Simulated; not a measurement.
# S6In2, r2SCAN: a self-consistent calculation at fixed positions

Program: an electronic-structure code (development build), plane waves with its own PAW datasets. The cell is a known structure type with other elements put in, at an estimated volume. It was generated, and needn't be a real material.

## Input

Lengths are in Å, energies in eV and positions fractional. Keys for the starting density, mixing and convergence are left out.

```yaml
crystal:
  lattice:
    - [1.63741, -5.12296, 0.0]
    - [0.0, 2.823153, -4.57773]
    - [7.195399, 5.12296, 0.0]
  atoms:
    - { symbol: S, position: [0.8333, 0.75, 0.75] }
    - { symbol: S, position: [0.25, 0.3333, 0.75] }
    - { symbol: S, position: [0.6667, 0.1667, 0.75] }
    - { symbol: S, position: [0.1667, 0.25, 0.25] }
    - { symbol: S, position: [0.75, 0.6667, 0.25] }
    - { symbol: S, position: [0.3333, 0.8333, 0.25] }
    - { symbol: In, position: [0.0, 0.0, 0.0] }
    - { symbol: In, position: [0.5, 0.5, 0.5] }
kpoints:
  mp_grid: { grid: [4, 4, 2], shift: [0.0, 0.0, 0.0] }
magnetization:
  spin_polarized: false
scf:
  occupations: { method: gaussian, width: 0.0128 }
  lower_state_search: "off"
hamiltonian:
  pseudopotentials: { kind: paw }
  xc: r2scan
basis:
  ecutwfc: 500
```

## Result

- Free energy: -16655.8096 eV per cell, -2081.9762 eV per atom (its zero depends on the PAW datasets)
- Energy extrapolated to zero smearing: -16655.8091 eV per cell
- Valence electrons: 62
- k-points at the start of the run: 14
- Spin: not polarised

Electrons near each atom are the smooth valence density's integral over a sphere (radii in Å: S 1.32, In 1.40). The spheres may overlap, only waves up to 11 Å⁻¹ are summed, and the values aren't ionic charges.

| Atom | Electrons |
|---|---|
| S 1 | 5.11 |
| S 2 | 5.11 |
| S 3 | 5.11 |
| S 4 | 5.11 |
| S 5 | 5.11 |
| S 6 | 5.11 |
| In 7 | 11.38 |
| In 8 | 11.38 |

Long-wave Fourier components of the smooth valence density, as its integral over the cell times exp(-iG·r), in electrons:

| h k l | d, Å | Re | Im |
|---|---|---|---|
| 1 0 -1 | 4.360 | 25.0 | 0.00 |
| 0 1 1 | 4.360 | 25.0 | 0.00 |
| 1 -1 0 | 4.360 | 25.0 | 0.00 |
| 0 0 2 | 4.135 | -4.50 | 0.00 |
| 1 -1 -2 | 3.724 | 12.5 | 0.00 |
| 0 1 -1 | 3.724 | 12.5 | 0.00 |
| 1 0 1 | 3.724 | 12.5 | 0.00 |
| 1 1 0 | 2.689 | 8.46 | 0.00 |
| 1 -2 -1 | 2.689 | 8.44 | 0.00 |
| 2 -1 -1 | 2.689 | 8.44 | 0.00 |
| 0 1 3 | 2.581 | 10.4 | 0.00 |
| 1 0 -3 | 2.581 | 10.4 | 0.00 |
| 1 -1 2 | 2.581 | 10.4 | 0.00 |
| 2 -1 -2 | 2.557 | -6.80 | 0.00 |

This state isn't known to be the ground state.
